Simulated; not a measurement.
# SnHfPd, r2SCAN: a self-consistent calculation at fixed positions

Program: an electronic-structure code (development build), plane waves with its own PAW datasets. The cell is strained, with displaced atoms. It was generated, and needn't be a real material.

## Input

Lengths are in Å, energies in eV and positions fractional. Keys for the starting density, mixing and convergence are left out.

```yaml
crystal:
  lattice:
    - [0.042295, 3.141756, 3.19714]
    - [3.211287, 0.000912, 3.238522]
    - [3.272557, 3.244408, -0.060357]
  atoms:
    - { symbol: Sn, position: [0.424515, 0.553474, 0.496257] }
    - { symbol: Hf, position: [0.866595, 0.040818, 0.119238] }
    - { symbol: Pd, position: [0.211333, 0.319707, 0.272919] }
kpoints:
  mp_grid: { grid: [5, 5, 5], shift: [0.5, 0.0, 0.5] }
magnetization:
  spin_polarized: false
scf:
  occupations: { method: cold, width: 0.0212 }
  lower_state_search: "off"
hamiltonian:
  pseudopotentials: { kind: paw }
  xc: r2scan
basis:
  ecutwfc: 500
```

## Result

- Free energy: -28758.5110 eV per cell, -9586.1703 eV per atom (its zero depends on the PAW datasets)
- Energy extrapolated to zero smearing: -28758.5110 eV per cell
- Valence electrons: 58
- k-points at the start of the run: 63
- Spin: not polarised

Electrons near each atom are the smooth valence density's integral over a sphere (radii in Å: Sn 1.40, Hf 1.40, Pd 1.40). The spheres may overlap, only waves up to 11 Å⁻¹ are summed, and the values aren't ionic charges.

| Atom | Electrons |
|---|---|
| Sn 1 | 12.47 |
| Hf 2 | 23.97 |
| Pd 3 | 17.70 |

Long-wave Fourier components of the smooth valence density, as the integral over the cell of the density times exp(-iG·r), in electrons:

| h k l | d, Å | Re | Im |
|---|---|---|---|
| 0 0 1 | 3.805 | 2.77 | -27.3 |
| 1 1 1 | 3.711 | 14.3 | 7.89 |
| 0 1 0 | 3.709 | 4.09 | -14.0 |
| 1 0 0 | 3.646 | 7.63 | -2.88 |
| 1 1 0 | 3.247 | 11.7 | 13.6 |
| 0 1 1 | 3.220 | 7.62 | -11.2 |
| 1 0 1 | 3.190 | 13.3 | 4.49 |
| 0 1 -1 | 2.312 | 26.9 | 1.93 |
| 1 1 2 | 2.303 | 22.6 | -14.2 |
| 1 0 -1 | 2.292 | 13.5 | 20.0 |
| 1 2 1 | 2.280 | 25.0 | -13.0 |
| 2 1 1 | 2.241 | 24.1 | 11.2 |
| 1 -1 0 | 2.231 | 17.0 | 21.7 |
| 1 1 -1 | 1.979 | -2.71 | 4.05 |

This state isn't known to be the ground state.
